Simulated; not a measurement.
# Hg2, r2SCAN: a self-consistent calculation at fixed positions

Program: an electronic-structure code (development build), plane waves with its own PAW datasets. The cell is a known structure type with other elements put in, then strained and with its atoms displaced. It was generated, and needn't be a real material.

## Input

Lengths are in Å, energies in eV and positions fractional. Keys for the starting density, mixing and convergence are left out.

```yaml
crystal:
  lattice:
    - [3.678102, -0.052954, -0.036312]
    - [-0.052954, 3.681583, 0.033281]
    - [-0.036312, 0.033281, 3.720517]
  atoms:
    - { symbol: Hg, position: [0.977054, 0.004828, 0.980195] }
    - { symbol: Hg, position: [0.499348, 0.469367, 0.525511] }
kpoints:
  mp_grid: { grid: [5, 5, 5], shift: [0.5, 0.0, 0.5] }
magnetization:
  spin_polarized: false
scf:
  occupations: { method: fermi_dirac }
  lower_state_search: "off"
hamiltonian:
  pseudopotentials: { kind: paw }
  xc: r2scan
basis:
  ecutwfc: 500
```

## Result

- Free energy: -27655.6146 eV per cell, -13827.8073 eV per atom (its zero depends on the PAW datasets)
- Energy extrapolated to zero smearing: -27655.6056 eV per cell
- Valence electrons: 40
- k-points at the start of the run: 63
- Spin: not polarised

Electrons near each atom are the smooth valence density's integral over a sphere (radii in Å: Hg 1.40). The spheres may overlap, only waves up to 11 Å⁻¹ are summed, and the values aren't ionic charges.

| Atom | Electrons |
|---|---|
| Hg 1 | 18.56 |
| Hg 2 | 18.56 |

Long-wave Fourier components of the smooth valence density, as its integral over the cell times exp(-iG·r), in electrons:

| h k l | d, Å | Re | Im |
|---|---|---|---|
| 0 0 1 | 3.720 | 0.07 | 4.13 |
| 0 1 0 | 3.680 | 0.26 | -3.20 |
| 1 0 0 | 3.676 | -0.15 | 2.02 |
| 1 0 -1 | 2.640 | 22.1 | 2.04 |
| 0 1 1 | 2.639 | 22.2 | 1.40 |
| 1 -1 0 | 2.639 | 21.9 | -0.15 |
| 0 1 -1 | 2.593 | 21.1 | 2.09 |
| 1 0 1 | 2.590 | 21.3 | 1.20 |
| 1 1 0 | 2.565 | 21.3 | 3.34 |
| 1 -1 -1 | 2.179 | -0.01 | 0.69 |
| 1 -1 1 | 2.126 | 0.14 | 5.45 |
| 1 1 -1 | 2.112 | 0.54 | -3.06 |
| 1 1 1 | 2.110 | -0.23 | 1.69 |
| 0 0 2 | 1.860 | 13.2 | -0.47 |

This state isn't known to be the ground state.
